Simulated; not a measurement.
# Sr2Au4S4, a composed functional: a self-consistent calculation at fixed positions

Program: an electronic-structure code (development build), plane waves with its own PAW datasets. The cell is a known structure type with other elements put in, at an estimated volume. It was generated, and needn't be a real material.

## Input

Lengths are in Å, energies in eV and positions fractional. Keys for the starting density, mixing and convergence are left out.

```yaml
crystal:
  lattice:
    - [0.0, 6.339266, 0.0]
    - [6.339266, 0.0, 0.0]
    - [3.169633, 3.169633, -6.343115]
  atoms:
    - { symbol: Sr, position: [0.375, 0.625, 0.75] }
    - { symbol: Sr, position: [0.625, 0.375, 0.25] }
    - { symbol: Au, position: [0.0, 0.5, 0.5] }
    - { symbol: Au, position: [0.5, 0.0, 0.0] }
    - { symbol: Au, position: [0.0, 0.0, 0.5] }
    - { symbol: Au, position: [0.0, 0.0, 0.0] }
    - { symbol: S, position: [0.1303, 0.3803, 0.2394] }
    - { symbol: S, position: [0.3803, 0.1303, 0.7394] }
    - { symbol: S, position: [0.8697, 0.6197, 0.7606] }
    - { symbol: S, position: [0.6197, 0.8697, 0.2606] }
kpoints:
  mp_grid: { grid: [3, 3, 3], shift: [0.0, 0.0, 0.0] }
magnetization:
  spin_polarized: false
scf:
  occupations: { method: fermi_dirac, width: 0.1191 }
  lower_state_search: "off"
hamiltonian:
  pseudopotentials: { kind: paw }
  xc:
    exchange: { pbe: { weight: 1.0, kappa: 0.596, mu: 0.1903 } }
    correlation: { pbe: { weight: 1.0, beta: 0.0333 } }
basis:
  ecutwfc: 420
```

## Result

- Free energy: -63172.7750 eV per cell, -6317.2775 eV per atom (its zero depends on the PAW datasets)
- Energy extrapolated to zero smearing: -63172.7749 eV per cell
- Valence electrons: 120
- k-points at the start of the run: 6
- Spin: not polarised

Electrons near each atom are the smooth valence density's integral over a sphere (radii in Å: Sr 1.40, Au 1.40, S 1.32). The spheres may overlap, only waves up to 11 Å⁻¹ are summed, and the values aren't ionic charges.

| Atom | Electrons |
|---|---|
| Sr 1 | 7.94 |
| Sr 2 | 7.94 |
| Au 3 | 17.96 |
| Au 4 | 17.96 |
| Au 5 | 17.96 |
| Au 6 | 17.96 |
| S 7 | 5.53 |
| S 8 | 5.53 |
| S 9 | 5.53 |
| S 10 | 5.53 |

Long-wave Fourier components of the smooth valence density, as its integral over the cell times exp(-iG·r), in electrons:

| h k l | d, Å | Re | Im |
|---|---|---|---|
| 0 1 0 | 5.671 | 21.8 | 0.00 |
| 0 1 1 | 5.671 | 21.8 | 0.00 |
| 1 0 0 | 5.671 | 21.8 | 0.00 |
| 1 0 1 | 5.671 | -21.8 | 0.00 |
| 1 1 0 | 3.661 | -2.53 | 0.00 |
| 1 1 2 | 3.661 | 2.53 | 0.00 |
| 1 -1 1 | 3.661 | 2.53 | 0.00 |
| 1 -1 -1 | 3.661 | -2.53 | 0.00 |
| 0 1 2 | 3.518 | 33.0 | 0.00 |
| 0 1 -1 | 3.518 | 33.0 | 0.00 |
| 1 0 2 | 3.518 | 33.0 | 0.00 |
| 1 0 -1 | 3.518 | -33.0 | 0.00 |
| 0 0 2 | 3.172 | 27.7 | 0.00 |
| 0 2 1 | 3.170 | 21.1 | 0.00 |

This state isn't known to be the ground state.
